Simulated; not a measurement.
# Sn2Ho2Au2, PBE: a self-consistent calculation at fixed positions

Program: an electronic-structure code (development build), plane waves with its own PAW datasets. The cell is disordered. It was generated, and needn't be a real material.

## Input

Lengths are in Å, energies in eV and positions fractional. Keys for the starting density, mixing and convergence are left out.

```yaml
crystal:
  lattice:
    - [6.108737, -0.182704, 0.170151]
    - [-0.734016, 4.998465, -0.33215]
    - [1.213442, -0.893031, 5.524087]
  atoms:
    - { symbol: Sn, position: [0.194516, 0.215216, 0.653962] }
    - { symbol: Sn, position: [0.609515, 0.50993, 0.752854] }
    - { symbol: Ho, position: [0.259042, 0.610698, 0.287741] }
    - { symbol: Ho, position: [0.777426, 0.942906, 0.411823] }
    - { symbol: Au, position: [0.836641, 0.347007, 0.058499] }
    - { symbol: Au, position: [0.44757, 0.022944, 0.934917] }
kpoints:
  mp_grid: { grid: [3, 4, 4], shift: [0.5, 0.5, 0.5] }
magnetization:
  spin_polarized: false
scf:
  occupations: { method: fermi_dirac }
  lower_state_search: "off"
hamiltonian:
  pseudopotentials: { kind: paw }
  xc: pbe
basis:
  ecutwfc: 420
```

## Result

- Free energy: -60983.3886 eV per cell, -10163.8981 eV per atom (its zero depends on the PAW datasets)
- Energy extrapolated to zero smearing: -60982.6739 eV per cell
- Valence electrons: 108
- k-points at the start of the run: 24
- Spin: not polarised

Electrons near each atom are the smooth valence density's integral over a sphere (radii in Å: Sn 1.40, Ho 1.40, Au 1.40). The spheres may overlap, only waves up to 11 Å⁻¹ are summed, and the values aren't ionic charges.

| Atom | Electrons |
|---|---|
| Sn 1 | 12.31 |
| Sn 2 | 12.32 |
| Ho 3 | 18.90 |
| Ho 4 | 18.91 |
| Au 5 | 17.85 |
| Au 6 | 17.85 |

Long-wave Fourier components of the smooth valence density, as its integral over the cell times exp(-iG·r), in electrons:

| h k l | d, Å | Re | Im |
|---|---|---|---|
| 1 0 0 | 5.885 | -10.1 | 4.96 |
| 0 0 1 | 5.424 | 4.35 | -5.02 |
| 0 1 0 | 4.867 | 0.76 | -8.15 |
| 1 0 1 | 4.483 | -9.70 | -11.0 |
| 0 1 -1 | 4.085 | -22.9 | -19.0 |
| 1 -1 0 | 4.001 | -10.4 | 14.4 |
| 1 -1 1 | 3.861 | -8.33 | -0.98 |
| 1 0 -1 | 3.628 | -9.53 | 15.5 |
| 1 1 0 | 3.542 | -1.29 | -0.35 |
| 0 1 1 | 3.288 | 9.60 | -8.74 |
| 1 1 -1 | 3.008 | -25.0 | -9.61 |
| 2 0 0 | 2.942 | -26.8 | 10.3 |
| 1 1 1 | 2.925 | 20.2 | -36.2 |
| 2 0 1 | 2.848 | 36.7 | 35.2 |

This state isn't known to be the ground state.
